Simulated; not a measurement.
# Mg2Pt4, HSE06: a self-consistent calculation at fixed positions

Program: an electronic-structure code (development build), plane waves with its own PAW datasets. The cell is a known structure type with other elements put in, at an estimated volume. It was generated, and needn't be a real material.

## Input

Lengths are in Å, energies in eV and positions fractional. Keys for the starting density, mixing and convergence are left out.

```yaml
crystal:
  lattice:
    - [5.373992, 0.0, 0.0]
    - [0.0, 5.373992, 0.0]
    - [0.0, 0.0, 3.558276]
  atoms:
    - { symbol: Mg, position: [0.0, 0.0, 0.0] }
    - { symbol: Mg, position: [0.5, 0.5, 0.5] }
    - { symbol: Pt, position: [0.3051, 0.3051, 0.0] }
    - { symbol: Pt, position: [0.1949, 0.8051, 0.5] }
    - { symbol: Pt, position: [0.6949, 0.6949, 0.0] }
    - { symbol: Pt, position: [0.8051, 0.1949, 0.5] }
kpoints:
  mp_grid: { grid: [2, 2, 4], shift: [0, 0, 0] }
magnetization:
  spin_polarized: false
scf:
  occupations: { method: fermi_dirac, width: 0.1358 }
hamiltonian:
  pseudopotentials: { kind: paw }
  xc: hse06
basis:
  ecutwfc: 420
```

## Result

The hybrid ran on the mesh above. Its free energy and density were then corrected to a 4×4×5 mesh, by adding the change that a PBE run showed between the two meshes.

- Free energy: -53944.3464 eV per cell, -8990.7244 eV per atom (its zero depends on the PAW datasets)
- Valence electrons: 92
- k-points at the start of the run: 9
- Spin: not polarised

Electrons near each atom are the smooth valence density's integral over a sphere (radii in Å: Mg 1.40, Pt 1.40). The spheres may overlap, only waves up to 11 Å⁻¹ are summed, and the values aren't ionic charges.

| Atom | Electrons |
|---|---|
| Mg 1 | 10.58 |
| Mg 2 | 10.58 |
| Pt 3 | 17.00 |
| Pt 4 | 17.00 |
| Pt 5 | 17.00 |
| Pt 6 | 17.00 |

Long-wave Fourier components of the smooth valence density, as its integral over the cell times exp(-iG·r), in electrons:

| h k l | d, Å | Re | Im |
|---|---|---|---|
| 1 1 0 | 3.800 | 21.7 | 0.00 |
| 1 -1 0 | 3.800 | 21.7 | 0.00 |
| 0 1 1 | 2.967 | -0.50 | 0.00 |
| 0 1 -1 | 2.967 | -0.50 | 0.00 |
| 1 0 1 | 2.967 | -0.50 | 0.00 |
| 1 0 -1 | 2.967 | -0.50 | 0.00 |
| 0 2 0 | 2.687 | -16.4 | 0.00 |
| 2 0 0 | 2.687 | -16.4 | 0.00 |
| 1 1 1 | 2.597 | -33.2 | 0.00 |
| 1 1 -1 | 2.597 | -33.2 | 0.00 |
| 1 -1 1 | 2.597 | 33.2 | 0.00 |
| 1 -1 -1 | 2.597 | 33.2 | 0.00 |
| 1 2 0 | 2.403 | 20.5 | 0.00 |
| 1 -2 0 | 2.403 | -20.5 | 0.00 |

This state isn't known to be the ground state.
